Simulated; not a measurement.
# NdS, PBE: a self-consistent calculation at fixed positions

Program: an electronic-structure code (development build), plane waves with its own PAW datasets. The cell is a known structure type with other elements put in, at an estimated volume. It was generated, and needn't be a real material.

## Input

Lengths are in Å, energies in eV and positions fractional. Keys for the starting density, mixing and convergence are left out.

```yaml
crystal:
  lattice:
    - [0.0, 3.022887, 3.022887]
    - [3.022887, 0.0, 3.022887]
    - [3.022887, 3.022887, 0.0]
  atoms:
    - { symbol: Nd, position: [0.0, 0.0, 0.0] }
    - { symbol: S, position: [0.25, 0.25, 0.25] }
kpoints:
  mp_grid: { grid: [5, 5, 5], shift: [0.0, 0.0, 0.0] }
magnetization:
  spin_polarized: false
scf:
  occupations: { method: fermi_dirac, width: 0.0105 }
  lower_state_search: "off"
hamiltonian:
  pseudopotentials: { kind: paw }
  xc: pbe
basis:
  ecutwfc: 420
```

## Result

- Free energy: -8234.1382 eV per cell, -4117.0691 eV per atom (its zero depends on the PAW datasets)
- Energy extrapolated to zero smearing: -8234.1356 eV per cell
- Valence electrons: 20
- k-points at the start of the run: 10
- Spin: not polarised

Electrons near each atom are the smooth valence density's integral over a sphere (radii in Å: Nd 1.40, S 1.32). The spheres may overlap, only waves up to 11 Å⁻¹ are summed, and the values aren't ionic charges.

| Atom | Electrons |
|---|---|
| Nd 1 | 11.68 |
| S 2 | 5.59 |

Long-wave Fourier components of the smooth valence density, as its integral over the cell times exp(-iG·r), in electrons:

| h k l | d, Å | Re | Im |
|---|---|---|---|
| 0 1 0 | 3.490 | 7.78 | -3.33 |
| 1 0 0 | 3.490 | 7.78 | -3.33 |
| 0 0 1 | 3.490 | 7.78 | -3.33 |
| 1 1 1 | 3.490 | 7.78 | 3.33 |
| 0 1 1 | 3.023 | 3.89 | 0.00 |
| 1 0 1 | 3.023 | 3.89 | 0.00 |
| 1 1 0 | 3.023 | 3.89 | 0.00 |
| 0 1 -1 | 2.138 | 4.88 | 0.00 |
| 1 0 -1 | 2.138 | 4.88 | 0.00 |
| 1 1 2 | 2.138 | 4.88 | 0.00 |
| 1 2 1 | 2.138 | 4.88 | 0.00 |
| 1 -1 0 | 2.138 | 4.88 | 0.00 |
| 2 1 1 | 2.138 | 4.88 | 0.00 |
| 0 2 1 | 1.823 | 2.41 | 0.44 |

This state isn't known to be the ground state.
